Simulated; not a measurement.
# F6NaBiCs2, a composed functional: a self-consistent calculation at fixed positions

Program: an electronic-structure code (development build), plane waves with its own PAW datasets. The cell is strained, with displaced atoms. It was generated, and needn't be a real material.

## Input

Lengths are in Å, energies in eV and positions fractional. Keys for the starting density, mixing and convergence are left out.

```yaml
crystal:
  lattice:
    - [0.029258, 4.709093, 4.821613]
    - [4.612392, -0.070328, 4.921198]
    - [4.541067, 4.737354, 0.000997]
  atoms:
    - { symbol: F, position: [0.733901, 0.227138, 0.228697] }
    - { symbol: F, position: [0.211103, 0.7854, 0.269476] }
    - { symbol: F, position: [0.223961, 0.762889, 0.765291] }
    - { symbol: F, position: [0.760736, 0.240026, 0.772842] }
    - { symbol: F, position: [0.212427, 0.228487, 0.820809] }
    - { symbol: F, position: [0.808722, 0.744278, 0.217416] }
    - { symbol: Na, position: [0.480547, 0.513635, 0.52049] }
    - { symbol: Bi, position: [0.016605, 0.945596, 0.017084] }
    - { symbol: Cs, position: [0.255751, 0.207439, 0.213292] }
    - { symbol: Cs, position: [0.754563, 0.701921, 0.798247] }
kpoints:
  mp_grid: { grid: [2, 2, 2], shift: [0, 0, 0] }
magnetization:
  spin_polarized: false
scf:
  occupations: { method: fermi_dirac }
hamiltonian:
  pseudopotentials: { kind: paw }
  xc: { preset: r2scan0, exx: 0.311 }
basis:
  ecutwfc: 500
```

## Result

The hybrid ran on the mesh above. Its free energy and density were then corrected to a 4×3×4 mesh, by adding the change that an r2SCAN run showed between the two meshes.

- Free energy: -30133.2053 eV per cell, -3013.3205 eV per atom (its zero depends on the PAW datasets)
- Valence electrons: 84
- k-points at the start of the run: 8
- Spin: not polarised

Electrons near each atom are the smooth valence density's integral over a sphere (radii in Å: F 0.96, Na 1.40, Bi 1.40, Cs 1.40). The spheres may overlap, only waves up to 11 Å⁻¹ are summed, and the values aren't ionic charges.

| Atom | Electrons |
|---|---|
| F 1 | 6.74 |
| F 2 | 6.77 |
| F 3 | 6.83 |
| F 4 | 6.72 |
| F 5 | 6.75 |
| F 6 | 6.81 |
| Na 7 | 8.18 |
| Bi 8 | 12.88 |
| Cs 9 | 6.69 |
| Cs 10 | 6.67 |

Long-wave Fourier components of the smooth valence density, as its integral over the cell times exp(-iG·r), in electrons:

| h k l | d, Å | Re | Im |
|---|---|---|---|
| 0 1 0 | 5.548 | 7.08 | 4.16 |
| 1 1 1 | 5.442 | 4.03 | 1.85 |
| 0 0 1 | 5.436 | 12.9 | -0.79 |
| 1 0 0 | 5.398 | 10.1 | -2.16 |
| 1 1 0 | 4.869 | 21.3 | 2.04 |
| 1 0 1 | 4.758 | 20.4 | -1.47 |
| 0 1 1 | 4.561 | 20.2 | -5.51 |
| 0 1 -1 | 3.438 | 11.2 | 3.69 |
| 2 1 1 | 3.369 | 11.1 | 7.61 |
| 1 2 1 | 3.365 | 9.65 | 1.49 |
| 1 -1 0 | 3.307 | 9.92 | -9.27 |
| 1 0 -1 | 3.294 | 12.5 | 2.47 |
| 1 1 2 | 3.278 | 9.99 | -1.97 |
| 1 2 0 | 2.949 | -0.74 | 4.48 |

This state isn't known to be the ground state.
